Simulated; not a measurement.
# WCl, a composed functional: a self-consistent calculation at fixed positions

Program: an electronic-structure code (development build), plane waves with its own PAW datasets. The cell is a known structure type with other elements put in, at an estimated volume. It was generated, and needn't be a real material.

## Input

Lengths are in Å, energies in eV and positions fractional. Keys for the starting density, mixing and convergence are left out.

```yaml
crystal:
  lattice:
    - [1.74589091, 3.02396774, 0.0]
    - [-1.74589091, 3.02396774, 0.0]
    - [0.0, 0.0, 3.40865572]
  atoms:
    - { symbol: W, position: [0.0, 0.0, 0.0], spin: 1.0 }
    - { symbol: Cl, position: [0.6667, 0.6666, 0.5] }
kpoints:
  mp_grid: { grid: [6, 6, 5], shift: [0, 0, 0] }
magnetization:
  spin_polarized: true
scf:
  occupations: { method: fermi_dirac }
hamiltonian:
  pseudopotentials: { kind: paw }
  xc:
    exchange: pbe
    correlation: pbe
    exx: { coeff: 0.437, omega: 0.16 }
basis:
  ecutwfc: 420
```

## Result

- Free energy: -11462.9739 eV per cell, -5731.4870 eV per atom (its zero depends on the PAW datasets)
- Energy extrapolated to zero smearing: -11462.9700 eV per cell
- Valence electrons: 21
- k-points at the start of the run: 39
- Spin: collinear
- Total spin moment of the cell: about 3.0 μB

Electrons near each atom are the smooth valence density's integral over a sphere (radii in Å: W 1.40, Cl 1.28). The spheres may overlap, only waves up to 11 Å⁻¹ are summed, and the values aren't ionic charges. The spin moments are the program's own, from other spheres that don't overlap.

| Atom | Electrons | Spin moment, μB |
|---|---|---|
| W 1 | 12.21 | 2.19 |
| Cl 2 | 6.42 | 0.14 |

Long-wave Fourier components of the smooth valence density, as its integral over the cell times exp(-iG·r), in electrons:

| h k l | d, Å | Re | Im |
|---|---|---|---|
| 0 0 1 | 3.409 | 4.49 | 0.00 |
| 0 1 0 | 3.024 | 5.67 | 2.90 |
| 1 0 0 | 3.024 | 5.64 | 2.91 |
| 1 1 0 | 3.024 | 5.56 | -2.94 |
| 0 1 1 | 2.262 | 5.99 | -1.78 |
| 0 1 -1 | 2.262 | 5.99 | -1.78 |
| 1 0 1 | 2.262 | 5.98 | -1.78 |
| 1 0 -1 | 2.262 | 5.98 | -1.78 |
| 1 1 1 | 2.262 | 5.93 | 1.79 |
| 1 1 -1 | 2.262 | 5.93 | 1.79 |
| 1 2 0 | 1.746 | 3.65 | -0.01 |
| 1 -1 0 | 1.746 | 3.89 | 0.00 |
| 2 1 0 | 1.746 | 3.58 | -0.01 |
| 0 0 2 | 1.704 | 3.61 | 0.00 |

This state isn't known to be the ground state.
